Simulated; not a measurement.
# F8La4AuLi, PBE: a self-consistent calculation at fixed positions

Program: an electronic-structure code (development build), plane waves with its own PAW datasets. The cell is a known structure type with other elements put in, then strained and with its atoms displaced. It was generated, and needn't be a real material.

## Input

Lengths are in Å, energies in eV and positions fractional. Keys for the starting density, mixing and convergence are left out.

```yaml
crystal:
  lattice:
    - [-5.902224, 0.040947, 0.005908]
    - [0.040904, -6.064416, -0.11636]
    - [-0.026836, 3.158081, 6.590966]
  atoms:
    - { symbol: F, position: [0.788466, 0.727426, 0.008504] }
    - { symbol: F, position: [0.271067, 0.255184, 0.9879] }
    - { symbol: F, position: [0.742558, 0.265923, 0.999311] }
    - { symbol: F, position: [0.276306, 0.732798, 0.001497] }
    - { symbol: La, position: [0.050698, 0.182402, 0.298041] }
    - { symbol: La, position: [0.958484, 0.856127, 0.693166] }
    - { symbol: La, position: [0.497597, 0.373077, 0.761035] }
    - { symbol: La, position: [0.53113, 0.630798, 0.285847] }
    - { symbol: Au, position: [0.508984, 0.997902, 0.014008] }
    - { symbol: F, position: [0.753015, 0.993843, 0.479092] }
    - { symbol: F, position: [0.199743, 0.509952, 0.525371] }
    - { symbol: F, position: [0.233109, 0.958674, 0.501208] }
    - { symbol: F, position: [0.759785, 0.538779, 0.519686] }
    - { symbol: Li, position: [0.011413, 0.495741, 0.002159] }
kpoints:
  mp_grid: { grid: [3, 4, 3], shift: [0.5, 0.5, 0.5] }
magnetization:
  spin_polarized: false
scf:
  occupations: { method: fermi_dirac }
  lower_state_search: "off"
hamiltonian:
  pseudopotentials: { kind: paw }
  xc: pbe
basis:
  ecutwfc: 420
```

## Result

- Free energy: -44833.4831 eV per cell, -3202.3916 eV per atom (its zero depends on the PAW datasets)
- Energy extrapolated to zero smearing: -44833.3341 eV per cell
- Valence electrons: 122
- k-points at the start of the run: 18
- Spin: not polarised

Electrons near each atom are the smooth valence density's integral over a sphere (radii in Å: F 0.96, La 1.40, Au 1.40, Li 1.40). The spheres may overlap, only waves up to 11 Å⁻¹ are summed, and the values aren't ionic charges.

| Atom | Electrons |
|---|---|
| F 1 | 6.70 |
| F 2 | 6.73 |
| F 3 | 6.73 |
| F 4 | 6.74 |
| La 5 | 8.26 |
| La 6 | 8.32 |
| La 7 | 8.20 |
| La 8 | 8.22 |
| Au 9 | 18.06 |
| F 10 | 6.72 |
| F 11 | 6.77 |
| F 12 | 6.71 |
| F 13 | 6.78 |
| Li 14 | 3.19 |

Long-wave Fourier components of the smooth valence density, as its integral over the cell times exp(-iG·r), in electrons:

| h k l | d, Å | Re | Im |
|---|---|---|---|
| 0 0 1 | 6.529 | 13.0 | -0.38 |
| 1 0 0 | 5.902 | -12.2 | 2.11 |
| 0 1 -1 | 5.580 | 10.1 | -2.70 |
| 0 1 0 | 5.418 | 8.68 | 3.16 |
| 1 0 1 | 4.382 | -19.9 | 1.39 |
| 1 0 -1 | 4.375 | -19.2 | -1.14 |
| 1 -1 1 | 4.082 | -2.90 | -0.28 |
| 1 1 -1 | 4.028 | 2.61 | -0.86 |
| 1 -1 0 | 4.014 | -0.76 | -1.11 |
| 1 1 0 | 3.969 | -7.88 | 1.02 |
| 0 1 -2 | 3.602 | 5.41 | 5.31 |
| 0 1 1 | 3.473 | 7.14 | -7.08 |
| 0 0 2 | 3.265 | 42.7 | -1.56 |
| 1 -1 2 | 3.087 | -31.5 | 2.88 |

This state isn't known to be the ground state.
